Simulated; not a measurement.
# SbTeZn5S2, PBEsol: a self-consistent calculation at fixed positions

Program: an electronic-structure code (development build), plane waves with its own PAW datasets. The cell is a known structure type with other elements put in, at an estimated volume. It was generated, and needn't be a real material.

## Input

Lengths are in Å, energies in eV and positions fractional. Keys for the starting density, mixing and convergence are left out.

```yaml
crystal:
  lattice:
    - [4.002143, 0.0, 0.0]
    - [0.0, 4.002143, 0.0]
    - [0.0, 0.0, 10.430609]
  atoms:
    - { symbol: Sb, position: [0.5, 0.5, 0.5] }
    - { symbol: Te, position: [0.5, 0.5, 0.0] }
    - { symbol: Zn, position: [0.0, 0.0, 0.0] }
    - { symbol: Zn, position: [0.0, 0.5, 0.19644] }
    - { symbol: Zn, position: [0.5, 0.0, 0.19644] }
    - { symbol: Zn, position: [0.0, 0.5, 0.80356] }
    - { symbol: Zn, position: [0.5, 0.0, 0.80356] }
    - { symbol: S, position: [0.0, 0.0, 0.31865] }
    - { symbol: S, position: [0.0, 0.0, 0.68135] }
kpoints:
  mp_grid: { grid: [5, 5, 2], shift: [0.5, 0.5, 0.0] }
magnetization:
  spin_polarized: false
scf:
  occupations: { method: fermi_dirac }
  lower_state_search: "off"
hamiltonian:
  pseudopotentials: { kind: paw }
  xc: pbesol
basis:
  ecutwfc: 420
```

## Result

- Free energy: -31481.6160 eV per cell, -3497.9573 eV per atom (its zero depends on the PAW datasets)
- Energy extrapolated to zero smearing: -31481.5505 eV per cell
- Valence electrons: 103
- k-points at the start of the run: 12
- Spin: not polarised

Electrons near each atom are the smooth valence density's integral over a sphere (radii in Å: Sb 1.40, Te 1.40, Zn 1.40, S 1.32). The spheres may overlap, only waves up to 11 Å⁻¹ are summed, and the values aren't ionic charges.

| Atom | Electrons |
|---|---|
| Sb 1 | 12.84 |
| Te 2 | 14.14 |
| Zn 3 | 11.29 |
| Zn 4 | 11.34 |
| Zn 5 | 11.34 |
| Zn 6 | 11.34 |
| Zn 7 | 11.34 |
| S 8 | 5.32 |
| S 9 | 5.32 |

Long-wave Fourier components of the smooth valence density, as its integral over the cell times exp(-iG·r), in electrons:

| h k l | d, Å | Re | Im |
|---|---|---|---|
| 0 0 1 | 10.431 | 23.1 | 0.00 |
| 0 0 2 | 5.215 | -2.77 | 0.00 |
| 0 1 0 | 4.002 | -5.11 | 0.00 |
| 1 0 0 | 4.002 | -5.11 | 0.00 |
| 0 1 1 | 3.736 | 5.75 | 0.00 |
| 0 1 -1 | 3.736 | 5.75 | 0.00 |
| 1 0 1 | 3.736 | 5.75 | 0.00 |
| 1 0 -1 | 3.736 | 5.75 | 0.00 |
| 0 0 3 | 3.477 | -14.8 | 0.00 |
| 0 1 2 | 3.175 | -14.0 | 0.00 |
| 0 1 -2 | 3.175 | -14.0 | 0.00 |
| 1 0 2 | 3.175 | -14.0 | 0.00 |
| 1 0 -2 | 3.175 | -14.0 | 0.00 |
| 1 1 0 | 2.830 | -2.41 | 0.00 |

This state isn't known to be the ground state.
